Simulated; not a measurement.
# N4Be4Ca2, PBE: a self-consistent calculation at fixed positions

Program: an electronic-structure code (development build), plane waves with its own PAW datasets. The cell is strained, with displaced atoms. It was generated, and needn't be a real material.

## Input

Lengths are in Å, energies in eV and positions fractional. Keys for the starting density, mixing and convergence are left out.

```yaml
crystal:
  lattice:
    - [-2.729843, 2.736712, 3.375206]
    - [2.770874, -2.773905, 3.438442]
    - [2.721756, 2.765818, -3.405273]
  atoms:
    - { symbol: "N", position: [0.333426, 0.854146, 0.178241] }
    - { symbol: "N", position: [0.813927, 0.689318, 0.491545] }
    - { symbol: "N", position: [0.635602, 0.141226, 0.811898] }
    - { symbol: "N", position: [0.188675, 0.334144, 0.493286] }
    - { symbol: Be, position: [0.873274, 0.402624, 0.275565] }
    - { symbol: Be, position: [0.397598, 0.133513, 0.525213] }
    - { symbol: Be, position: [0.138262, 0.630224, 0.743994] }
    - { symbol: Be, position: [0.594744, 0.862984, 0.50513] }
    - { symbol: Ca, position: [0.248438, 0.246488, 0.974264] }
    - { symbol: Ca, position: [0.762156, 0.745058, 0.987267] }
kpoints:
  mp_grid: { grid: [4, 4, 5], shift: [0.5, 0.5, 0.0] }
magnetization:
  spin_polarized: false
scf:
  occupations: { method: fermi_dirac }
  lower_state_search: "off"
hamiltonian:
  pseudopotentials: { kind: paw }
  xc: pbe
basis:
  ecutwfc: 420
```

## Result

- Free energy: -5550.0166 eV per cell, -555.0017 eV per atom (its zero depends on the PAW datasets)
- Energy extrapolated to zero smearing: -5550.0166 eV per cell
- Valence electrons: 48
- k-points at the start of the run: 40
- Spin: not polarised

Electrons near each atom are the smooth valence density's integral over a sphere (radii in Å: N 1.02, Be 1.31, Ca 1.40). The spheres may overlap, only waves up to 11 Å⁻¹ are summed, and the values aren't ionic charges.

| Atom | Electrons |
|---|---|
| N 1 | 5.09 |
| N 2 | 5.11 |
| N 3 | 5.21 |
| N 4 | 5.05 |
| Be 5 | 3.55 |
| Be 6 | 4.96 |
| Be 7 | 3.48 |
| Be 8 | 4.76 |
| Ca 9 | 8.59 |
| Ca 10 | 8.59 |

Long-wave Fourier components of the smooth valence density, as the integral over the cell of the density times exp(-iG·r), in electrons:

| h k l | d, Å | Re | Im |
|---|---|---|---|
| 0 1 -1 | 4.304 | -0.93 | -0.54 |
| 0 1 0 | 4.301 | 1.40 | 0.55 |
| 1 0 0 | 4.258 | -1.45 | -0.65 |
| 1 0 -1 | 4.251 | 1.01 | 0.62 |
| 1 -1 0 | 3.893 | 8.76 | -1.27 |
| 0 0 1 | 3.882 | 6.55 | 1.55 |
| 1 1 -1 | 3.406 | 6.22 | 1.31 |
| 1 -1 1 | 2.751 | 3.26 | -0.23 |
| 1 -1 -1 | 2.746 | 3.84 | -2.01 |
| 0 2 -1 | 2.584 | -12.9 | 0.06 |
| 1 1 0 | 2.561 | -15.0 | 0.80 |
| 1 1 -2 | 2.559 | -13.1 | 3.42 |
| 2 0 -1 | 2.543 | -12.1 | 0.48 |
| 1 -2 1 | 2.327 | 6.01 | 1.17 |

This state isn't known to be the ground state.
